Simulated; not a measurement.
# MnFeRh4S8, a composed functional: a self-consistent calculation at fixed positions

Program: an electronic-structure code (development build), plane waves with its own PAW datasets. The cell is a crystal's, with a point defect. It was generated, and needn't be a real material.

## Input

Lengths are in Å, energies in eV and positions fractional. Keys for the starting density, mixing and convergence are left out.

```yaml
crystal:
  lattice:
    - [-0.033771, 4.63833, 4.683561]
    - [4.574658, -0.003202, 4.652991]
    - [4.704044, 4.737146, -0.132587]
  atoms:
    - { symbol: Mn, position: [0.141118, 0.13752, 0.126389] }
    - { symbol: Fe, position: [0.893543, 0.860974, 0.849548] }
    - { symbol: Rh, position: [0.507789, 0.50196, 0.499066] }
    - { symbol: Rh, position: [0.979101, 0.467779, 0.519055] }
    - { symbol: Rh, position: [0.477747, 0.511862, 0.988537] }
    - { symbol: Rh, position: [0.482316, 0.025839, 0.483531] }
    - { symbol: S, position: [0.286735, 0.233758, 0.26582] }
    - { symbol: S, position: [0.258724, 0.731471, 0.744239] }
    - { symbol: S, position: [0.254486, 0.23301, 0.742257] }
    - { symbol: S, position: [0.759028, 0.278507, 0.732541] }
    - { symbol: S, position: [0.734436, 0.230841, 0.269067] }
    - { symbol: S, position: [0.77286, 0.720819, 0.739655] }
    - { symbol: S, position: [0.290374, 0.721639, 0.242589] }
    - { symbol: S, position: [0.741341, 0.73979, 0.281074] }
kpoints:
  mp_grid: { grid: [4, 4, 3], shift: [0.0, 0.0, 0.0] }
magnetization:
  spin_polarized: false
scf:
  occupations: { method: fermi_dirac }
  lower_state_search: "off"
hamiltonian:
  pseudopotentials: { kind: paw }
  xc: { exchange: { pbe: 0.15, rpw86: 0.85 }, correlation: lda }
total_charge: 1
basis:
  ecutwfc: 420
```

## Result

- Free energy: -41894.7513 eV per cell, -2992.4822 eV per atom (its zero depends on the PAW datasets)
- Energy extrapolated to zero smearing: -41894.6003 eV per cell
- Valence electrons: 146
- k-points at the start of the run: 26
- Spin: not polarised

Electrons near each atom are the smooth valence density's integral over a sphere (radii in Å: Mn 1.40, Fe 1.40, Rh 1.40, S 1.32). The spheres may overlap, only waves up to 11 Å⁻¹ are summed, and the values aren't ionic charges.

| Atom | Electrons |
|---|---|
| Mn 1 | 15.15 |
| Fe 2 | 16.49 |
| Rh 3 | 16.92 |
| Rh 4 | 17.19 |
| Rh 5 | 16.88 |
| Rh 6 | 17.28 |
| S 7 | 6.44 |
| S 8 | 6.03 |
| S 9 | 5.78 |
| S 10 | 6.26 |
| S 11 | 5.73 |
| S 12 | 5.84 |
| S 13 | 5.74 |
| S 14 | 5.74 |

Long-wave Fourier components of the smooth valence density, as its integral over the cell times exp(-iG·r), in electrons:

| h k l | d, Å | Re | Im |
|---|---|---|---|
| 0 0 1 | 5.558 | -14.3 | 3.45 |
| 1 0 0 | 5.404 | -11.7 | -2.23 |
| 0 1 0 | 5.357 | -12.9 | -3.10 |
| 1 1 1 | 5.354 | 9.15 | 7.70 |
| 1 1 0 | 4.732 | -1.24 | -3.13 |
| 1 0 1 | 4.688 | -1.72 | 2.09 |
| 0 1 1 | 4.653 | -4.52 | 1.63 |
| 1 0 -1 | 3.376 | 23.1 | -12.2 |
| 0 1 -1 | 3.366 | 23.2 | 8.16 |
| 1 1 2 | 3.336 | -22.8 | -3.54 |
| 2 1 1 | 3.296 | -22.9 | 1.08 |
| 1 -1 0 | 3.270 | 22.9 | -3.99 |
| 1 2 1 | 3.262 | -21.4 | -9.11 |
| 1 1 -1 | 2.897 | 34.3 | 1.66 |

This state isn't known to be the ground state.
